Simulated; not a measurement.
# O4AsB, r2SCAN: a self-consistent calculation at fixed positions

Program: an electronic-structure code (development build), plane waves with its own PAW datasets. The cell is strained, with displaced atoms. It was generated, and needn't be a real material.

## Input

Lengths are in Å, energies in eV and positions fractional. Keys for the starting density, mixing and convergence are left out.

```yaml
crystal:
  lattice:
    - [-0.00956, 4.471581, -0.00489]
    - [4.444411, -0.00956, -0.002846]
    - [2.219597, 2.234741, -3.393692]
  atoms:
    - { symbol: O, position: [0.421698, 0.291342, 0.710551] }
    - { symbol: O, position: [0.707835, 0.124157, 0.27004] }
    - { symbol: O, position: [0.844704, 0.961487, 0.74827] }
    - { symbol: O, position: [0.024883, 0.602574, 0.269652] }
    - { symbol: As, position: [0.995722, 0.992315, 0.006365] }
    - { symbol: B, position: [0.745193, 0.249172, 0.509845] }
kpoints:
  mp_grid: { grid: [5, 5, 5], shift: [0.5, 0.0, 0.0] }
magnetization:
  spin_polarized: false
scf:
  occupations: { method: cold, width: 0.2147 }
  lower_state_search: "off"
hamiltonian:
  pseudopotentials: { kind: paw }
  xc: r2scan
basis:
  ecutwfc: 500
```

## Result

- Free energy: -7295.6899 eV per cell, -1215.9483 eV per atom (its zero depends on the PAW datasets)
- Energy extrapolated to zero smearing: -7295.6899 eV per cell
- Valence electrons: 42
- k-points at the start of the run: 63
- Spin: not polarised

Electrons near each atom are the smooth valence density's integral over a sphere (radii in Å: O 0.95, As 1.40, B 1.15). The spheres may overlap, only waves up to 11 Å⁻¹ are summed, and the values aren't ionic charges.

| Atom | Electrons |
|---|---|
| O 1 | 6.01 |
| O 2 | 5.97 |
| O 3 | 5.95 |
| O 4 | 6.00 |
| As 5 | 17.08 |
| B 6 | 5.11 |

Long-wave Fourier components of the smooth valence density, as its integral over the cell times exp(-iG·r), in electrons:

| h k l | d, Å | Re | Im |
|---|---|---|---|
| 1 0 1 | 3.736 | 13.6 | -6.66 |
| 1 0 0 | 3.729 | 12.8 | 7.61 |
| 0 1 1 | 3.719 | 14.3 | 6.83 |
| 0 1 0 | 3.715 | 14.0 | -5.06 |
| 0 0 1 | 3.390 | 6.71 | -0.41 |
| 1 -1 0 | 3.159 | 7.37 | -0.38 |
| 1 1 1 | 3.146 | 7.77 | -0.17 |
| 1 -1 1 | 2.312 | 9.19 | 11.6 |
| 1 -1 -1 | 2.310 | 8.62 | -10.7 |
| 1 1 2 | 2.309 | 9.34 | -12.1 |
| 1 1 0 | 2.303 | 8.47 | 13.5 |
| 2 0 1 | 2.236 | -0.84 | 0.00 |
| 0 2 1 | 2.222 | -0.96 | -0.03 |
| 1 0 2 | 2.019 | 4.47 | -1.89 |

This state isn't known to be the ground state.
